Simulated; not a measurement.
# CoO3Ca2, PBE +U: a self-consistent calculation at fixed positions

Program: an electronic-structure code (development build), plane waves with its own PAW datasets. The cell is strained, with displaced atoms. It was generated, and needn't be a real material.

## Input

Lengths are in Å, energies in eV and positions fractional. Keys for the starting density, mixing and convergence are left out.

```yaml
crystal:
  lattice:
    - [2.309313, 2.262183, -0.049883]
    - [2.319371, -2.27285, -0.027453]
    - [1.641923, 0.049434, -10.551841]
  atoms:
    - { symbol: Co, position: [0.741668, 0.650001, 0.498081] }
    - { symbol: O, position: [0.117651, 0.18344, 0.513261] }
    - { symbol: O, position: [0.842264, 0.80148, 0.336193] }
    - { symbol: Ca, position: [0.306116, 0.355625, 0.276898] }
    - { symbol: Ca, position: [0.174125, 0.19906, 0.733009] }
    - { symbol: O, position: [0.753675, 0.703494, 0.672132] }
kpoints:
  mp_grid: { grid: [6, 6, 2], shift: [0.0, 0.5, 0.0] }
magnetization:
  spin_polarized: true
scf:
  occupations: { method: fermi_dirac }
hamiltonian:
  pseudopotentials: { kind: paw }
  xc: pbe
  hubbard:
    projectors: all-electron-ortho-atomic
    sites: [{ species: Co, l: d, u_eff: 4.34 }]
basis:
  ecutwfc: 420
```

## Result

- Free energy: -10462.7267 eV per cell, -1743.7878 eV per atom (its zero depends on the PAW datasets)
- Energy extrapolated to zero smearing: -10462.6971 eV per cell
- Valence electrons: 55
- k-points at the start of the run: 36
- Spin: collinear
- Total spin moment of the cell: about 2.6 μB

Electrons near each atom are the smooth valence density's integral over a sphere (radii in Å: Co 1.39, O 0.95, Ca 1.40). The spheres may overlap, only waves up to 11 Å⁻¹ are summed, and the values aren't ionic charges. The spin moments are the program's own, from other spheres that don't overlap.

| Atom | Electrons | Spin moment, μB |
|---|---|---|
| Co 1 | 17.27 | 2.10 |
| O 2 | 5.62 | 0.03 |
| O 3 | 5.78 | 0.01 |
| Ca 4 | 8.66 | 0.01 |
| Ca 5 | 8.66 | 0.00 |
| O 6 | 5.69 | -0.02 |

Eigenvalues of the Hubbard occupation matrices (spin up; spin down):

- Co 1 3d: 0.86 0.98 0.99 0.99 1.00; 0.10 0.12 0.25 0.98 0.99

Long-wave Fourier components of the smooth valence density, as its integral over the cell times exp(-iG·r), in electrons:

| h k l | d, Å | Re | Im |
|---|---|---|---|
| 0 0 1 | 10.523 | -30.8 | 0.55 |
| 0 0 2 | 5.261 | -0.33 | 0.65 |
| 0 0 3 | 3.507 | -2.78 | -0.61 |
| 0 1 0 | 3.226 | -7.33 | 4.80 |
| 1 0 0 | 3.206 | 6.19 | 7.47 |
| 0 1 1 | 3.187 | 7.26 | -5.89 |
| 1 0 1 | 3.182 | -4.73 | -9.44 |
| 0 1 -1 | 2.991 | 4.47 | -11.8 |
| 1 0 -1 | 2.964 | -3.35 | -14.5 |
| 1 0 2 | 2.907 | 0.99 | 14.9 |
| 0 1 2 | 2.900 | -4.65 | 11.0 |
| 0 0 4 | 2.631 | 20.4 | -1.44 |
| 0 1 -2 | 2.621 | -3.02 | 9.66 |
| 1 0 -2 | 2.596 | 0.37 | 13.3 |

This state isn't known to be the ground state.
